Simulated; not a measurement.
# Cr4O6, r2SCAN: a self-consistent calculation at fixed positions

Program: an electronic-structure code (development build), plane waves with its own PAW datasets. The cell is strained, with displaced atoms. It was generated, and needn't be a real material.

## Input

Lengths are in Å, energies in eV and positions fractional. Keys for the starting density, mixing and convergence are left out.

```yaml
crystal:
  lattice:
    - [5.47851899, -0.00086441, 0.0131295]
    - [3.14163729, 4.48346593, 0.00225692]
    - [3.1521024, 1.6290211, 4.17411405]
  atoms:
    - { symbol: Cr, position: [0.0949393, 0.06400207, 0.10840588] }
    - { symbol: Cr, position: [0.38998776, 0.40419623, 0.41372445] }
    - { symbol: Cr, position: [0.90787506, 0.90858111, 0.87640768] }
    - { symbol: Cr, position: [0.60259874, 0.59526882, 0.57912867] }
    - { symbol: O, position: [0.69549692, 0.78093065, 0.28239899] }
    - { symbol: O, position: [0.25416944, 0.68838152, 0.79686209] }
    - { symbol: O, position: [0.77758386, 0.26141759, 0.72527631] }
    - { symbol: O, position: [0.2915241, 0.16864781, 0.77079871] }
    - { symbol: O, position: [0.74633787, 0.32264338, 0.16464186] }
    - { symbol: O, position: [0.18666615, 0.74457832, 0.33510556] }
kpoints:
  mp_grid: { grid: [4, 4, 4], shift: [0.5, 0.0, 0.5] }
magnetization:
  spin_polarized: false
scf:
  occupations: { method: methfessel_paxton, width: 0.0945 }
  lower_state_search: "off"
hamiltonian:
  pseudopotentials: { kind: paw }
  xc: r2scan
basis:
  ecutwfc: 500
```

## Result

- Free energy: -16918.8986 eV per cell, -1691.8899 eV per atom (its zero depends on the PAW datasets)
- Energy extrapolated to zero smearing: -16918.8979 eV per cell
- Valence electrons: 92
- k-points at the start of the run: 32
- Spin: not polarised

Electrons near each atom are the smooth valence density's integral over a sphere (radii in Å: Cr 1.40, O 0.95). The spheres may overlap, only waves up to 11 Å⁻¹ are summed, and the values aren't ionic charges.

| Atom | Electrons |
|---|---|
| Cr 1 | 18.53 |
| Cr 2 | 17.66 |
| Cr 3 | 17.32 |
| Cr 4 | 19.74 |
| O 5 | 6.82 |
| O 6 | 6.38 |
| O 7 | 6.57 |
| O 8 | 6.40 |
| O 9 | 6.15 |
| O 10 | 6.63 |

Long-wave Fourier components of the smooth valence density, as its integral over the cell times exp(-iG·r), in electrons:

| h k l | d, Å | Re | Im |
|---|---|---|---|
| 1 1 1 | 4.637 | 0.71 | -0.39 |
| 0 1 0 | 4.178 | -0.07 | 2.31 |
| 1 0 0 | 4.170 | 0.61 | -0.37 |
| 0 0 1 | 4.168 | -2.33 | 1.62 |
| 1 0 1 | 3.713 | 21.9 | 1.17 |
| 0 1 1 | 3.698 | 25.1 | -1.69 |
| 1 1 0 | 3.696 | 25.2 | -0.53 |
| 2 1 1 | 2.722 | -34.0 | -2.40 |
| 1 1 2 | 2.722 | -32.5 | -3.66 |
| 1 2 1 | 2.721 | -30.8 | -5.68 |
| 1 -1 0 | 2.528 | 24.8 | -3.24 |
| 0 1 -1 | 2.527 | 23.9 | -4.17 |
| 1 0 -1 | 2.519 | 24.7 | 0.35 |
| 2 1 2 | 2.352 | 2.32 | -0.38 |

This state isn't known to be the ground state.
